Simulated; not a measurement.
# Cs2H2S8, PBE: a self-consistent calculation at fixed positions

Program: an electronic-structure code (development build), plane waves with its own PAW datasets. The cell is a known structure type with other elements put in, at an estimated volume. It was generated, and needn't be a real material.

## Input

Lengths are in Å, energies in eV and positions fractional. Keys for the starting density, mixing and convergence are left out.

```yaml
crystal:
  lattice:
    - [5.399307, 0.0, 0.0]
    - [-2.502036, 6.746874, 0.0]
    - [-1.101559, -2.936285, 8.542189]
  atoms:
    - { symbol: Cs, position: [0.37517, 0.64348, 0.25853] }
    - { symbol: Cs, position: [0.62483, 0.35652, 0.74147] }
    - { symbol: H, position: [0.2537, 0.0084, 0.0099] }
    - { symbol: H, position: [0.7463, 0.9916, 0.9901] }
    - { symbol: S, position: [0.0118, 0.0825, 0.8176] }
    - { symbol: S, position: [0.9882, 0.9175, 0.1824] }
    - { symbol: S, position: [0.6742, 0.2811, 0.1364] }
    - { symbol: S, position: [0.3258, 0.7189, 0.8636] }
    - { symbol: S, position: [0.0858, 0.186, 0.3682] }
    - { symbol: S, position: [0.9142, 0.814, 0.6318] }
    - { symbol: S, position: [0.7403, 0.2422, 0.3517] }
    - { symbol: S, position: [0.2597, 0.7578, 0.6483] }
kpoints:
  mp_grid: { grid: [4, 3, 2], shift: [0.5, 0.0, 0.5] }
magnetization:
  spin_polarized: false
scf:
  occupations: { method: fermi_dirac, width: 0.0391 }
  lower_state_search: "off"
hamiltonian:
  pseudopotentials: { kind: paw }
  xc: pbe
basis:
  ecutwfc: 420
```

## Result

- Free energy: -18590.8740 eV per cell, -1549.2395 eV per atom (its zero depends on the PAW datasets)
- Energy extrapolated to zero smearing: -18590.8740 eV per cell
- Valence electrons: 68
- k-points at the start of the run: 12
- Spin: not polarised

Electrons near each atom are the smooth valence density's integral over a sphere (radii in Å: Cs 1.40, H 0.66, S 1.32). The spheres may overlap, only waves up to 11 Å⁻¹ are summed, and the values aren't ionic charges.

| Atom | Electrons |
|---|---|
| Cs 1 | 6.69 |
| Cs 2 | 6.69 |
| H 3 | 0.40 |
| H 4 | 0.40 |
| S 5 | 5.31 |
| S 6 | 5.31 |
| S 7 | 5.32 |
| S 8 | 5.32 |
| S 9 | 5.56 |
| S 10 | 5.56 |
| S 11 | 5.57 |
| S 12 | 5.57 |

Long-wave Fourier components of the smooth valence density, as its integral over the cell times exp(-iG·r), in electrons:

| h k l | d, Å | Re | Im |
|---|---|---|---|
| 0 0 1 | 8.542 | -1.05 | 0.00 |
| 0 1 0 | 6.380 | 4.53 | 0.00 |
| 0 1 -1 | 6.162 | 8.56 | 0.00 |
| 1 -1 0 | 4.960 | -1.84 | 0.00 |
| 1 0 0 | 4.922 | 3.64 | 0.00 |
| 1 0 -1 | 4.775 | -5.42 | 0.00 |
| 0 1 1 | 4.463 | -4.62 | 0.00 |
| 1 -1 1 | 4.322 | 5.62 | 0.00 |
| 0 0 2 | 4.271 | -18.0 | 0.00 |
| 1 -1 -1 | 4.258 | -6.82 | 0.00 |
| 0 1 -2 | 4.244 | -5.86 | 0.00 |
| 1 0 1 | 3.890 | -0.86 | 0.00 |
| 1 0 -2 | 3.680 | -2.44 | 0.00 |
| 1 1 -1 | 3.499 | 2.96 | 0.00 |

This state isn't known to be the ground state.
